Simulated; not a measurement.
# Cu2Te4Ga2Ru, PBE: a self-consistent calculation at fixed positions

Program: an electronic-structure code (development build), plane waves with its own PAW datasets. The cell is a crystal's, with a point defect. It was generated, and needn't be a real material.

## Input

Lengths are in Å, energies in eV and positions fractional. Keys for the starting density, mixing and convergence are left out.

```yaml
crystal:
  lattice:
    - [0.101941, 6.024601, -0.02278]
    - [6.157377, 0.101941, -0.075454]
    - [3.204623, 3.085903, -6.238216]
  atoms:
    - { symbol: Cu, position: [0.972701, 0.995342, 0.013052] }
    - { symbol: Cu, position: [0.771305, 0.278148, 0.469564] }
    - { symbol: Te, position: [0.365767, 0.34677, 0.745102] }
    - { symbol: Te, position: [0.637366, 0.122107, 0.242628] }
    - { symbol: Te, position: [0.893224, 0.863664, 0.738459] }
    - { symbol: Te, position: [0.112977, 0.634556, 0.240987] }
    - { symbol: Ga, position: [0.501343, 0.511084, 0.995942] }
    - { symbol: Ga, position: [0.245686, 0.757849, 0.500428] }
    - { symbol: Ru, position: [0.275861, 0.274763, 0.491125] }
kpoints:
  mp_grid: { grid: [4, 4, 3], shift: [0.0, 0.5, 0.0] }
magnetization:
  spin_polarized: false
scf:
  occupations: { method: fermi_dirac, width: 0.0412 }
  lower_state_search: "off"
hamiltonian:
  pseudopotentials: { kind: paw }
  xc: pbe
basis:
  ecutwfc: 420
```

## Result

- Free energy: -54613.0762 eV per cell, -6068.1196 eV per atom (its zero depends on the PAW datasets)
- Energy extrapolated to zero smearing: -54613.0483 eV per cell
- Valence electrons: 144
- k-points at the start of the run: 24
- Spin: not polarised

Electrons near each atom are the smooth valence density's integral over a sphere (radii in Å: Cu 1.40, Te 1.40, Ga 1.40, Ru 1.40). The spheres may overlap, only waves up to 11 Å⁻¹ are summed, and the values aren't ionic charges.

| Atom | Electrons |
|---|---|
| Cu 1 | 18.56 |
| Cu 2 | 18.49 |
| Te 3 | 14.27 |
| Te 4 | 14.23 |
| Te 5 | 14.20 |
| Te 6 | 14.23 |
| Ga 7 | 11.97 |
| Ga 8 | 12.09 |
| Ru 9 | 15.22 |

Long-wave Fourier components of the smooth valence density, as its integral over the cell times exp(-iG·r), in electrons:

| h k l | d, Å | Re | Im |
|---|---|---|---|
| 0 0 1 | 6.188 | -13.8 | -5.25 |
| 0 1 1 | 5.564 | 7.69 | 19.3 |
| 0 1 0 | 5.457 | 3.24 | -18.0 |
| 1 0 1 | 5.429 | 10.9 | 8.67 |
| 1 0 0 | 5.400 | 9.15 | -4.72 |
| 1 1 1 | 4.378 | 12.5 | -2.42 |
| 1 -1 0 | 4.234 | 12.0 | -2.71 |
| 1 1 2 | 3.611 | 46.1 | -39.1 |
| 1 1 0 | 3.537 | 37.6 | 43.1 |
| 1 -1 -1 | 3.514 | 34.0 | -38.8 |
| 1 -1 1 | 3.475 | 39.5 | 47.3 |
| 0 1 2 | 3.465 | 8.20 | -18.6 |
| 1 0 2 | 3.414 | -0.26 | -6.69 |
| 1 0 -1 | 3.392 | -0.31 | 9.41 |

This state isn't known to be the ground state.
